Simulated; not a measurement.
# Cl8Pd4, PBE: a self-consistent calculation at fixed positions

Program: an electronic-structure code (development build), plane waves with its own PAW datasets. The cell is a crystal's, with a point defect. It was generated, and needn't be a real material.

## Input

Lengths are in Å, energies in eV and positions fractional. Keys for the starting density, mixing and convergence are left out.

```yaml
crystal:
  lattice:
    - [7.090881, -0.006446, -0.012271]
    - [0.186489, 6.90664, -0.032377]
    - [-2.042364, -0.490163, 6.390028]
  atoms:
    - { symbol: Cl, position: [0.333158, 0.21285, 0.165441] }
    - { symbol: Pd, position: [0.681278, 0.77001, 0.814876] }
    - { symbol: Pd, position: [0.065117, 0.237615, 0.368392] }
    - { symbol: Cl, position: [0.871632, 0.766058, 0.619895] }
    - { symbol: Cl, position: [0.842609, 0.272871, 0.093228] }
    - { symbol: Cl, position: [0.189696, 0.73063, 0.9236] }
    - { symbol: Cl, position: [0.373154, 0.196403, 0.668308] }
    - { symbol: Cl, position: [0.610124, 0.78748, 0.340974] }
    - { symbol: Cl, position: [0.87692, 0.286318, 0.540742] }
    - { symbol: Cl, position: [0.0966, 0.743371, 0.405711] }
    - { symbol: Pd, position: [0.453294, 0.526222, 0.286466] }
    - { symbol: Pd, position: [0.559993, 0.488825, 0.738704] }
kpoints:
  mp_grid: { grid: [3, 3, 3], shift: [0.0, 0.0, 0.5] }
magnetization:
  spin_polarized: false
scf:
  occupations: { method: fermi_dirac }
  lower_state_search: "off"
hamiltonian:
  pseudopotentials: { kind: paw }
  xc: pbe
basis:
  ecutwfc: 420
```

## Result

- Free energy: -36523.2852 eV per cell, -3043.6071 eV per atom (its zero depends on the PAW datasets)
- Energy extrapolated to zero smearing: -36523.0915 eV per cell
- Valence electrons: 128
- k-points at the start of the run: 14
- Spin: not polarised

Electrons near each atom are the smooth valence density's integral over a sphere (radii in Å: Cl 1.28, Pd 1.40). The spheres may overlap, only waves up to 11 Å⁻¹ are summed, and the values aren't ionic charges.

| Atom | Electrons |
|---|---|
| Cl 1 | 6.17 |
| Pd 2 | 17.56 |
| Pd 3 | 17.67 |
| Cl 4 | 6.30 |
| Cl 5 | 6.36 |
| Cl 6 | 6.03 |
| Cl 7 | 6.18 |
| Cl 8 | 6.37 |
| Cl 9 | 6.41 |
| Cl 10 | 6.07 |
| Pd 11 | 17.26 |
| Pd 12 | 17.39 |

Long-wave Fourier components of the smooth valence density, as its integral over the cell times exp(-iG·r), in electrons:

| h k l | d, Å | Re | Im |
|---|---|---|---|
| 0 1 0 | 6.884 | -26.9 | 1.77 |
| 1 0 0 | 6.753 | -15.3 | 8.15 |
| 0 0 1 | 6.384 | -17.2 | 0.02 |
| 1 0 -1 | 5.559 | 14.7 | 16.5 |
| 0 1 -1 | 4.883 | 24.8 | 9.53 |
| 1 -1 0 | 4.821 | 41.2 | 13.6 |
| 1 1 0 | 4.821 | 6.77 | -17.6 |
| 0 1 1 | 4.502 | -17.8 | 9.41 |
| 1 1 -1 | 4.483 | 5.06 | 15.0 |
| 1 -1 -1 | 4.183 | -27.7 | -12.1 |
| 1 0 1 | 4.063 | -32.6 | -9.13 |
| 1 -1 1 | 3.581 | 10.8 | 1.93 |
| 2 0 -1 | 3.450 | -30.1 | 15.9 |
| 0 2 0 | 3.442 | -30.2 | -1.50 |

This state isn't known to be the ground state.
